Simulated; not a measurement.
# BrI2NCa6, revPBE0: a self-consistent calculation at fixed positions

Program: an electronic-structure code (development build), plane waves with its own PAW datasets. The cell is a known structure type with other elements put in, at an estimated volume. It was generated, and needn't be a real material.

## Input

Lengths are in Å, energies in eV and positions fractional. Keys for the starting density, mixing and convergence are left out.

```yaml
crystal:
  lattice:
    - [0.0, 5.239107, 5.239107]
    - [5.239107, 0.0, 5.239107]
    - [5.239107, 5.239107, 0.0]
  atoms:
    - { symbol: Br, position: [0.0, 0.0, 0.0] }
    - { symbol: I, position: [0.75, 0.75, 0.75] }
    - { symbol: I, position: [0.25, 0.25, 0.25] }
    - { symbol: "N", position: [0.5, 0.5, 0.5] }
    - { symbol: Ca, position: [0.6834, 0.3166, 0.6834] }
    - { symbol: Ca, position: [0.6834, 0.3166, 0.3166] }
    - { symbol: Ca, position: [0.3166, 0.6834, 0.3166] }
    - { symbol: Ca, position: [0.3166, 0.6834, 0.6834] }
    - { symbol: Ca, position: [0.6834, 0.6834, 0.3166] }
    - { symbol: Ca, position: [0.3166, 0.3166, 0.6834] }
kpoints:
  mp_grid: { grid: [2, 2, 2], shift: [0, 0, 0] }
magnetization:
  spin_polarized: false
scf:
  occupations: { method: fermi_dirac }
hamiltonian:
  pseudopotentials: { kind: paw }
  xc: revpbe0
basis:
  ecutwfc: 420
```

## Result

The hybrid ran on the mesh above. Its free energy and density were then corrected to a 3×3×3 mesh, by adding the change that a revPBE run showed between the two meshes.

- Free energy: -29130.0341 eV per cell, -2913.0034 eV per atom (its zero depends on the PAW datasets)
- Valence electrons: 106
- k-points at the start of the run: 3
- Spin: not polarised

Electrons near each atom are the smooth valence density's integral over a sphere (radii in Å: Br 1.40, I 1.40, N 1.02, Ca 1.40). The spheres may overlap, only waves up to 11 Å⁻¹ are summed, and the values aren't ionic charges.

| Atom | Electrons |
|---|---|
| Br 1 | 6.10 |
| I 2 | 15.01 |
| I 3 | 15.01 |
| N 4 | 5.72 |
| Ca 5 | 9.08 |
| Ca 6 | 9.08 |
| Ca 7 | 9.08 |
| Ca 8 | 9.08 |
| Ca 9 | 9.08 |
| Ca 10 | 9.08 |

Long-wave Fourier components of the smooth valence density, as its integral over the cell times exp(-iG·r), in electrons:

| h k l | d, Å | Re | Im |
|---|---|---|---|
| 0 0 1 | 6.050 | -19.4 | 0.00 |
| 0 1 0 | 6.050 | -19.4 | 0.00 |
| 1 0 0 | 6.050 | -19.4 | 0.00 |
| 1 1 1 | 6.050 | -19.4 | 0.00 |
| 0 1 1 | 5.239 | 2.84 | 0.00 |
| 1 0 1 | 5.239 | 2.84 | 0.00 |
| 1 1 0 | 5.239 | 2.84 | 0.00 |
| 0 1 -1 | 3.705 | 27.5 | 0.00 |
| 1 0 -1 | 3.705 | 27.5 | 0.00 |
| 1 1 2 | 3.705 | 27.5 | 0.00 |
| 1 -1 0 | 3.705 | 27.5 | 0.00 |
| 1 2 1 | 3.705 | 27.5 | 0.00 |
| 2 1 1 | 3.705 | 27.5 | 0.00 |
| 0 1 2 | 3.159 | 0.89 | 0.00 |

This state isn't known to be the ground state.
